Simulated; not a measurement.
# S2Rb, HSE06: a self-consistent calculation at fixed positions

Program: an electronic-structure code (development build), plane waves with its own PAW datasets. The cell is a crystal's, with a point defect. It was generated, and needn't be a real material.

## Input

Lengths are in Å, energies in eV and positions fractional. Keys for the starting density, mixing and convergence are left out.

```yaml
crystal:
  lattice:
    - [2.021866, 3.541676, -0.059229]
    - [-1.966534, 3.50973, -0.062848]
    - [-0.011687, -2.482037, 7.630707]
  atoms:
    - { symbol: S, position: [0.190096, 0.237563, 0.690225] }
    - { symbol: S, position: [0.781064, 0.804737, 0.308574] }
    - { symbol: Rb, position: [0.055771, 0.998485, 0.997821] }
kpoints:
  mp_grid: { grid: [3, 3, 2], shift: [0, 0, 0] }
magnetization:
  spin_polarized: false
scf:
  occupations: { method: fermi_dirac, width: 0.02 }
hamiltonian:
  pseudopotentials: { kind: paw }
  xc: hse06
basis:
  ecutwfc: 420
```

## Result

The hybrid ran on the mesh above. Its free energy and density were then corrected to a 5×5×3 mesh, by adding the change that a PBE run showed between the two meshes.

- Free energy: -5071.1492 eV per cell, -1690.3831 eV per atom (its zero depends on the PAW datasets)
- Valence electrons: 21
- k-points at the start of the run: 10
- Spin: not polarised

Electrons near each atom are the smooth valence density's integral over a sphere (radii in Å: S 1.32, Rb 1.40). The spheres may overlap, only waves up to 11 Å⁻¹ are summed, and the values aren't ionic charges.

| Atom | Electrons |
|---|---|
| S 1 | 4.82 |
| S 2 | 4.81 |
| Rb 3 | 7.49 |

Long-wave Fourier components of the smooth valence density, as its integral over the cell times exp(-iG·r), in electrons:

| h k l | d, Å | Re | Im |
|---|---|---|---|
| 0 0 1 | 7.587 | 3.75 | 0.09 |
| 0 0 2 | 3.793 | 0.16 | 0.10 |
| 1 1 -1 | 3.501 | 3.85 | -1.69 |
| 1 0 0 | 3.446 | 6.36 | -1.53 |
| 0 1 0 | 3.399 | 6.10 | -0.12 |
| 1 0 -1 | 3.355 | -1.54 | -2.22 |
| 1 1 0 | 3.334 | -0.84 | -1.36 |
| 0 1 -1 | 3.317 | -1.13 | 0.79 |
| 1 1 -2 | 3.043 | 8.82 | -1.77 |
| 1 0 1 | 2.958 | 7.88 | -0.97 |
| 0 1 1 | 2.924 | 8.16 | -0.44 |
| 1 0 -2 | 2.793 | 5.31 | -1.23 |
| 0 1 -2 | 2.773 | 5.78 | -0.36 |
| 1 1 1 | 2.741 | 6.60 | -1.31 |

This state isn't known to be the ground state.
